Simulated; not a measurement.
# Er2Sn2Pd4, r2SCAN: a self-consistent calculation at fixed positions

Program: an electronic-structure code (development build), plane waves with its own PAW datasets. The cell is strained, with displaced atoms. It was generated, and needn't be a real material.

## Input

Lengths are in Å, energies in eV and positions fractional. Keys for the starting density, mixing and convergence are left out.

```yaml
crystal:
  lattice:
    - [-3.442846, 6.858279, 3.485781]
    - [3.351007, -0.024785, 3.443512]
    - [3.35212, 3.396725, -0.025897]
  atoms:
    - { symbol: Er, position: [0.982993, 0.019491, 0.98687], spin: 3.0 }
    - { symbol: Er, position: [0.508883, 0.513595, 0.008282], spin: 3.0 }
    - { symbol: Sn, position: [0.245963, 0.77072, 0.485102], spin: 0.0 }
    - { symbol: Sn, position: [0.756585, 0.244302, 0.485959], spin: 0.0 }
    - { symbol: Pd, position: [0.127342, 0.360882, 0.260807], spin: 1.0 }
    - { symbol: Pd, position: [0.62767, 0.882049, 0.238352], spin: 1.0 }
    - { symbol: Pd, position: [0.375873, 0.14266, 0.73103], spin: 1.0 }
    - { symbol: Pd, position: [0.893666, 0.595693, 0.770849], spin: 1.0 }
kpoints:
  mp_grid: { grid: [3, 4, 5], shift: [0.5, 0.0, 0.0] }
magnetization:
  spin_polarized: true
scf:
  occupations: { method: cold, width: 0.0136 }
hamiltonian:
  pseudopotentials: { kind: paw }
  xc: r2scan
basis:
  ecutwfc: 500
```

## Result

- Free energy: -64226.0156 eV per cell, -8028.2520 eV per atom (its zero depends on the PAW datasets)
- Energy extrapolated to zero smearing: -64226.0154 eV per cell
- Valence electrons: 144
- k-points at the start of the run: 31
- Spin: collinear
- Total spin moment of the cell: about 5.9 μB

Electrons near each atom are the smooth valence density's integral over a sphere (radii in Å: Er 1.40, Sn 1.40, Pd 1.40). The spheres may overlap, only waves up to 11 Å⁻¹ are summed, and the values aren't ionic charges. The spin moments are the program's own, from other spheres that don't overlap.

| Atom | Electrons | Spin moment, μB |
|---|---|---|
| Er 1 | 19.90 | 2.93 |
| Er 2 | 19.82 | 2.92 |
| Sn 3 | 12.24 | 0.00 |
| Sn 4 | 12.28 | -0.01 |
| Pd 5 | 17.29 | 0.00 |
| Pd 6 | 17.34 | 0.00 |
| Pd 7 | 17.26 | 0.00 |
| Pd 8 | 17.38 | 0.01 |

Long-wave Fourier components of the smooth valence density, as the integral over the cell of the density times exp(-iG·r), in electrons:

| h k l | d, Å | Re | Im |
|---|---|---|---|
| 1 0 0 | 7.965 | 2.04 | 1.91 |
| 0 1 0 | 4.156 | 0.16 | -5.13 |
| 1 0 1 | 4.115 | 1.57 | 9.78 |
| 0 1 1 | 4.054 | -0.91 | 1.24 |
| 2 0 0 | 3.982 | 15.6 | 1.65 |
| 0 0 1 | 3.951 | 13.7 | -1.45 |
| 1 -1 0 | 3.950 | 11.6 | 4.18 |
| 1 1 1 | 3.911 | 12.0 | -2.76 |
| 1 1 0 | 3.467 | -2.26 | -3.00 |
| 2 0 1 | 3.419 | -2.20 | 7.35 |
| 1 -1 -1 | 3.374 | -2.36 | 6.00 |
| 1 0 -1 | 3.153 | -0.46 | 2.85 |
| 2 1 1 | 3.140 | -1.17 | 4.80 |
| 2 -1 0 | 3.134 | -7.36 | 0.39 |

This state isn't known to be the ground state. An open f shell has many self-consistent states, and a run often ends in a higher one.
